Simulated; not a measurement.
# La2Se4V2OC, PBE: a self-consistent calculation at fixed positions

Program: an electronic-structure code (development build), plane waves with its own PAW datasets. The cell is a crystal's, with a point defect. It was generated, and needn't be a real material.

## Input

Lengths are in Å, energies in eV and positions fractional. Keys for the starting density, mixing and convergence are left out.

```yaml
crystal:
  lattice:
    - [0.137233, 3.795596, -0.057962]
    - [5.595337, -1.69098, -0.110854]
    - [0.228755, 0.126839, -8.076545]
  atoms:
    - { symbol: La, position: [0.2353, 0.467237, 0.807819] }
    - { symbol: La, position: [0.764229, 0.543753, 0.205011] }
    - { symbol: Se, position: [0.963467, 0.917635, 0.805441] }
    - { symbol: Se, position: [0.051619, 0.083366, 0.202564] }
    - { symbol: Se, position: [0.64398, 0.289123, 0.533283] }
    - { symbol: Se, position: [0.368219, 0.720831, 0.462863] }
    - { symbol: V, position: [0.513594, 0.008258, 0.000586] }
    - { symbol: V, position: [0.982774, 0.995887, 0.507728] }
    - { symbol: O, position: [0.681532, 0.333748, 0.953273] }
    - { symbol: C, position: [0.324363, 0.681844, 0.061467] }
kpoints:
  mp_grid: { grid: [5, 3, 3], shift: [0.0, 0.5, 0.0] }
magnetization:
  spin_polarized: false
scf:
  occupations: { method: fermi_dirac }
  lower_state_search: "off"
hamiltonian:
  pseudopotentials: { kind: paw }
  xc: pbe
basis:
  ecutwfc: 420
```

## Result

- Free energy: -41028.0380 eV per cell, -4102.8038 eV per atom (its zero depends on the PAW datasets)
- Energy extrapolated to zero smearing: -41027.9172 eV per cell
- Valence electrons: 122
- k-points at the start of the run: 23
- Spin: not polarised

Electrons near each atom are the smooth valence density's integral over a sphere (radii in Å: La 1.40, Se 1.40, V 1.40, O 0.95, C 1.06). The spheres may overlap, only waves up to 11 Å⁻¹ are summed, and the values aren't ionic charges.

| Atom | Electrons |
|---|---|
| La 1 | 8.40 |
| La 2 | 8.48 |
| Se 3 | 15.27 |
| Se 4 | 15.22 |
| Se 5 | 15.22 |
| Se 6 | 15.23 |
| V 7 | 12.88 |
| V 8 | 12.33 |
| O 9 | 5.78 |
| C 10 | 3.88 |

Long-wave Fourier components of the smooth valence density, as its integral over the cell times exp(-iG·r), in electrons:

| h k l | d, Å | Re | Im |
|---|---|---|---|
| 0 0 1 | 8.066 | -4.84 | -0.10 |
| 0 1 0 | 5.647 | 21.1 | -1.18 |
| 0 1 1 | 4.742 | 3.55 | -2.11 |
| 0 1 -1 | 4.518 | 6.10 | -2.20 |
| 0 0 2 | 4.033 | 19.3 | 1.92 |
| 1 0 0 | 3.670 | 5.18 | 3.21 |
| 1 -1 0 | 3.516 | 5.53 | -1.51 |
| 1 0 1 | 3.397 | -1.75 | 1.27 |
| 0 1 2 | 3.365 | -9.58 | -3.00 |
| 1 0 -1 | 3.287 | 4.46 | -0.30 |
| 1 -1 1 | 3.235 | 1.90 | -2.56 |
| 1 -1 -1 | 3.211 | -3.18 | -1.95 |
| 0 1 -2 | 3.205 | 12.5 | -0.83 |
| 0 2 0 | 2.824 | 10.1 | 2.41 |

This state isn't known to be the ground state.
